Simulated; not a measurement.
# Th2Br8, PBE: a self-consistent calculation at fixed positions

Program: an electronic-structure code (development build), plane waves with its own PAW datasets. The cell is strained, with displaced atoms. It was generated, and needn't be a real material.

## Input

Lengths are in Å, energies in eV and positions fractional. Keys for the starting density, mixing and convergence are left out.

```yaml
crystal:
  lattice:
    - [-4.442609, 4.297063, 4.017978]
    - [4.493227, -4.368653, 4.155042]
    - [4.39376, 4.319804, -4.098271]
  atoms:
    - { symbol: Th, position: [0.112495, 0.873344, 0.246407] }
    - { symbol: Th, position: [0.845606, 0.109638, 0.726136] }
    - { symbol: Br, position: [0.346544, 0.795957, 0.56513] }
    - { symbol: Br, position: [0.785977, 0.732605, 0.442671] }
    - { symbol: Br, position: [0.723027, 0.777281, 0.933323] }
    - { symbol: Br, position: [0.778168, 0.35989, 0.078619] }
    - { symbol: Br, position: [0.641461, 0.215093, 0.433919] }
    - { symbol: Br, position: [0.208117, 0.660582, 0.940326] }
    - { symbol: Br, position: [0.258673, 0.19628, 0.069862] }
    - { symbol: Br, position: [0.207852, 0.265888, 0.565349] }
kpoints:
  mp_grid: { grid: [3, 3, 3], shift: [0.5, 0.5, 0.0] }
magnetization:
  spin_polarized: false
scf:
  occupations: { method: cold, width: 0.041 }
  lower_state_search: "off"
hamiltonian:
  pseudopotentials: { kind: paw }
  xc: pbe
basis:
  ecutwfc: 420
```

## Result

- Free energy: -48749.4428 eV per cell, -4874.9443 eV per atom (its zero depends on the PAW datasets)
- Energy extrapolated to zero smearing: -48749.4428 eV per cell
- Valence electrons: 80
- k-points at the start of the run: 14
- Spin: not polarised

Electrons near each atom are the smooth valence density's integral over a sphere (radii in Å: Th 1.40, Br 1.40). The spheres may overlap, only waves up to 11 Å⁻¹ are summed, and the values aren't ionic charges.

| Atom | Electrons |
|---|---|
| Th 1 | 8.51 |
| Th 2 | 8.45 |
| Br 3 | 6.14 |
| Br 4 | 6.14 |
| Br 5 | 6.16 |
| Br 6 | 6.08 |
| Br 7 | 6.15 |
| Br 8 | 6.10 |
| Br 9 | 6.11 |
| Br 10 | 6.12 |

Long-wave Fourier components of the smooth valence density, as its integral over the cell times exp(-iG·r), in electrons:

| h k l | d, Å | Re | Im |
|---|---|---|---|
| 1 -1 0 | 6.220 | 0.25 | -2.06 |
| 0 0 1 | 6.152 | -1.31 | -0.62 |
| 0 1 0 | 6.053 | 10.5 | 1.23 |
| 0 1 -1 | 5.983 | -8.73 | 0.94 |
| 1 0 -1 | 5.978 | 8.99 | 0.36 |
| 1 0 0 | 5.876 | 8.42 | 1.26 |
| 1 -1 -1 | 4.443 | 18.6 | -1.01 |
| 1 -1 1 | 4.308 | -18.0 | -2.28 |
| 1 1 -1 | 4.086 | 1.03 | -0.35 |
| 1 -2 0 | 3.596 | 1.48 | 0.50 |
| 0 1 1 | 3.546 | -2.60 | 1.74 |
| 1 -2 1 | 3.545 | 0.37 | -1.45 |
| 2 -1 -1 | 3.542 | 0.51 | 0.90 |
| 1 0 -2 | 3.539 | 0.50 | 0.53 |

This state isn't known to be the ground state.
